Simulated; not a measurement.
# Rh3Tm, a composed functional +U: a self-consistent calculation at fixed positions

Program: an electronic-structure code (development build), plane waves with its own PAW datasets. The cell is a known structure type with other elements put in, then strained and with its atoms displaced. It was generated, and needn't be a real material.

## Input

Lengths are in Å, energies in eV and positions fractional. Keys for the starting density, mixing and convergence are left out.

```yaml
crystal:
  lattice:
    - [4.127187, 0.016945, 0.065267]
    - [0.016945, 4.007555, -0.080363]
    - [0.065267, -0.080363, 3.939796]
  atoms:
    - { symbol: Rh, position: [0.002308, 0.513116, 0.442773] }
    - { symbol: Rh, position: [0.504729, 0.014462, 0.479574] }
    - { symbol: Rh, position: [0.507925, 0.469143, 0.015967] }
    - { symbol: Tm, position: [0.997549, 0.949707, 0.994105] }
kpoints:
  mp_grid: { grid: [4, 5, 5], shift: [0.5, 0.0, 0.5] }
magnetization:
  spin_polarized: false
scf:
  occupations: { method: methfessel_paxton, width: 0.0166 }
hamiltonian:
  pseudopotentials: { kind: paw }
  xc: { exchange: r2scan, correlation: pbe }
  hubbard:
    projectors: all-electron-ortho-atomic
    sites:
      - { species: Rh, l: d, u: 3.55, j: 0.63 }
      - { species: Tm, l: f, u: 8.12, j: 0.68 }
basis:
  ecutwfc: 500
```

## Result

- Free energy: -32157.3091 eV per cell, -8039.3273 eV per atom (its zero depends on the PAW datasets)
- Energy extrapolated to zero smearing: -32157.3091 eV per cell
- Valence electrons: 74
- k-points at the start of the run: 50
- Spin: not polarised

Electrons near each atom are the smooth valence density's integral over a sphere (radii in Å: Rh 1.40, Tm 1.40). The spheres may overlap, only waves up to 11 Å⁻¹ are summed, and the values aren't ionic charges.

| Atom | Electrons |
|---|---|
| Rh 1 | 16.46 |
| Rh 2 | 16.36 |
| Rh 3 | 16.39 |
| Tm 4 | 21.00 |

Eigenvalues of the Hubbard occupation matrices (for one spin):

- Rh 1 4d: 0.76 0.77 0.86 0.92 0.92
- Rh 2 4d: 0.76 0.77 0.85 0.92 0.93
- Rh 3 4d: 0.74 0.76 0.83 0.93 0.94
- Tm 4 4f: 0.05 1.00 1.00 1.00 1.00 1.00 1.00

Long-wave Fourier components of the smooth valence density, as its integral over the cell times exp(-iG·r), in electrons:

| h k l | d, Å | Re | Im |
|---|---|---|---|
| 1 0 0 | 4.125 | 5.01 | 1.15 |
| 0 1 0 | 4.005 | 4.30 | 3.01 |
| 0 0 1 | 3.936 | 5.79 | -6.87 |
| 1 0 1 | 2.895 | 5.49 | -0.17 |
| 1 1 0 | 2.887 | 3.99 | 8.76 |
| 0 1 -1 | 2.866 | 3.91 | -1.00 |
| 1 -1 0 | 2.860 | 3.85 | -8.33 |
| 1 0 -1 | 2.802 | 5.37 | 1.31 |
| 0 1 1 | 2.752 | 3.57 | 6.52 |
| 1 -1 1 | 2.373 | 36.8 | -1.19 |
| 1 1 -1 | 2.335 | 36.1 | 0.08 |
| 1 1 1 | 2.321 | 36.6 | 7.27 |
| 1 -1 -1 | 2.259 | 35.5 | -8.21 |
| 2 0 0 | 2.063 | 32.8 | -0.96 |

This state isn't known to be the ground state.
